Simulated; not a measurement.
# NiSr2, PBEsol +U: a self-consistent calculation at fixed positions

Program: an electronic-structure code (development build), plane waves with its own PAW datasets. The cell is a known structure type with other elements put in, then strained and with its atoms displaced. It was generated, and needn't be a real material.

## Input

Lengths are in Å, energies in eV and positions fractional. Keys for the starting density, mixing and convergence are left out.

```yaml
crystal:
  lattice:
    - [-0.003096, 3.613969, 3.652217]
    - [3.59427, 0.009931, 3.63919]
    - [3.631436, 3.638107, -0.027235]
  atoms:
    - { symbol: Ni, position: [0.947769, 0.040613, 0.036085] }
    - { symbol: Sr, position: [0.3365, 0.27344, 0.21826] }
    - { symbol: Sr, position: [0.771916, 0.794861, 0.780572] }
kpoints:
  mp_grid: { grid: [4, 4, 4], shift: [0.0, 0.0, 0.0] }
magnetization:
  spin_polarized: false
scf:
  occupations: { method: fermi_dirac }
  lower_state_search: "off"
hamiltonian:
  pseudopotentials: { kind: paw }
  xc: pbesol
  hubbard:
    projectors: all-electron-ortho-atomic
    sites: [{ species: Ni, l: d, u_eff: 4.91 }]
basis:
  ecutwfc: 420
```

## Result

- Free energy: -12786.9581 eV per cell, -4262.3194 eV per atom (its zero depends on the PAW datasets)
- Energy extrapolated to zero smearing: -12786.9396 eV per cell
- Valence electrons: 38
- k-points at the start of the run: 36
- Spin: not polarised

Electrons near each atom are the smooth valence density's integral over a sphere (radii in Å: Ni 1.38, Sr 1.40). The spheres may overlap, only waves up to 11 Å⁻¹ are summed, and the values aren't ionic charges.

| Atom | Electrons |
|---|---|
| Ni 1 | 17.52 |
| Sr 2 | 8.13 |
| Sr 3 | 8.07 |

Eigenvalues of the Hubbard occupation matrices (for one spin):

- Ni 1 3d: 0.92 0.92 0.95 0.95 0.95

Long-wave Fourier components of the smooth valence density, as its integral over the cell times exp(-iG·r), in electrons:

| h k l | d, Å | Re | Im |
|---|---|---|---|
| 0 0 1 | 4.227 | 17.7 | -3.53 |
| 1 0 0 | 4.190 | 12.4 | 5.95 |
| 1 1 1 | 4.186 | 14.8 | -1.95 |
| 0 1 0 | 4.170 | 15.9 | -4.13 |
| 1 1 0 | 3.659 | 5.43 | 6.98 |
| 1 0 1 | 3.621 | 4.31 | 5.21 |
| 0 1 1 | 3.614 | 2.71 | -4.66 |
| 1 0 -1 | 2.586 | 17.3 | 4.33 |
| 0 1 -1 | 2.579 | 20.0 | -2.00 |
| 1 1 2 | 2.570 | 17.9 | -8.45 |
| 2 1 1 | 2.569 | 17.1 | -3.56 |
| 1 2 1 | 2.557 | 16.9 | -10.1 |
| 1 -1 0 | 2.546 | 17.5 | 6.05 |
| 1 1 -1 | 2.213 | 9.23 | 4.42 |

This state isn't known to be the ground state.
